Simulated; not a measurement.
# Pb5IrSr4, r2SCAN: a self-consistent calculation at fixed positions

Program: an electronic-structure code (development build), plane waves with its own PAW datasets. The cell is a crystal's, with a point defect. It was generated, and needn't be a real material.

## Input

Lengths are in Å, energies in eV and positions fractional. Keys for the starting density, mixing and convergence are left out.

```yaml
crystal:
  lattice:
    - [8.213647, -0.059525, -0.066027]
    - [-0.059525, 8.02578, 0.07011]
    - [-0.038533, 0.040916, 4.84198]
  atoms:
    - { symbol: Pb, position: [0.36682, 0.861532, 0.437573] }
    - { symbol: Pb, position: [0.102626, 0.349873, 0.455944] }
    - { symbol: Ir, position: [0.682717, 0.145067, 0.505027] }
    - { symbol: Pb, position: [0.891801, 0.632515, 0.540173] }
    - { symbol: Pb, position: [0.002844, 0.013613, 0.503369] }
    - { symbol: Pb, position: [0.519749, 0.521912, 0.547879] }
    - { symbol: Sr, position: [0.171454, 0.656975, 0.003525] }
    - { symbol: Sr, position: [0.356525, 0.166218, 0.005197] }
    - { symbol: Sr, position: [0.824527, 0.33185, 0.03809] }
    - { symbol: Sr, position: [0.682256, 0.831066, 0.991315] }
kpoints:
  mp_grid: { grid: [3, 3, 4], shift: [0.5, 0.0, 0.0] }
magnetization:
  spin_polarized: false
scf:
  occupations: { method: gaussian, width: 0.0209 }
  lower_state_search: "off"
hamiltonian:
  pseudopotentials: { kind: paw }
  xc: r2scan
basis:
  ecutwfc: 500
```

## Result

- Free energy: -85776.3007 eV per cell, -8577.6301 eV per atom (its zero depends on the PAW datasets)
- Energy extrapolated to zero smearing: -85776.3000 eV per cell
- Valence electrons: 127
- k-points at the start of the run: 19
- Spin: not polarised

Electrons near each atom are the smooth valence density's integral over a sphere (radii in Å: Pb 1.40, Ir 1.40, Sr 1.40). The spheres may overlap, only waves up to 11 Å⁻¹ are summed, and the values aren't ionic charges.

| Atom | Electrons |
|---|---|
| Pb 1 | 12.15 |
| Pb 2 | 12.23 |
| Ir 3 | 15.76 |
| Pb 4 | 12.21 |
| Pb 5 | 12.09 |
| Pb 6 | 12.02 |
| Sr 7 | 8.06 |
| Sr 8 | 7.99 |
| Sr 9 | 8.10 |
| Sr 10 | 8.01 |

Long-wave Fourier components of the smooth valence density, as its integral over the cell times exp(-iG·r), in electrons:

| h k l | d, Å | Re | Im |
|---|---|---|---|
| 1 0 0 | 8.212 | 4.19 | 7.95 |
| 0 1 0 | 8.024 | 1.46 | -3.27 |
| 1 -1 0 | 5.781 | -11.3 | 4.18 |
| 1 1 0 | 5.698 | 1.27 | -2.24 |
| 0 0 1 | 4.841 | -37.9 | -2.18 |
| 1 0 -1 | 4.199 | 1.09 | -4.25 |
| 0 1 1 | 4.177 | -5.45 | -0.70 |
| 1 0 1 | 4.142 | -10.7 | -6.84 |
| 0 1 -1 | 4.114 | 0.29 | 7.38 |
| 2 0 0 | 4.106 | 1.89 | -1.12 |
| 0 2 0 | 4.012 | -1.68 | -7.77 |
| 1 -1 -1 | 3.755 | -7.50 | -11.8 |
| 1 1 1 | 3.691 | -17.7 | 5.40 |
| 1 1 -1 | 3.687 | -7.40 | 2.08 |

This state isn't known to be the ground state.
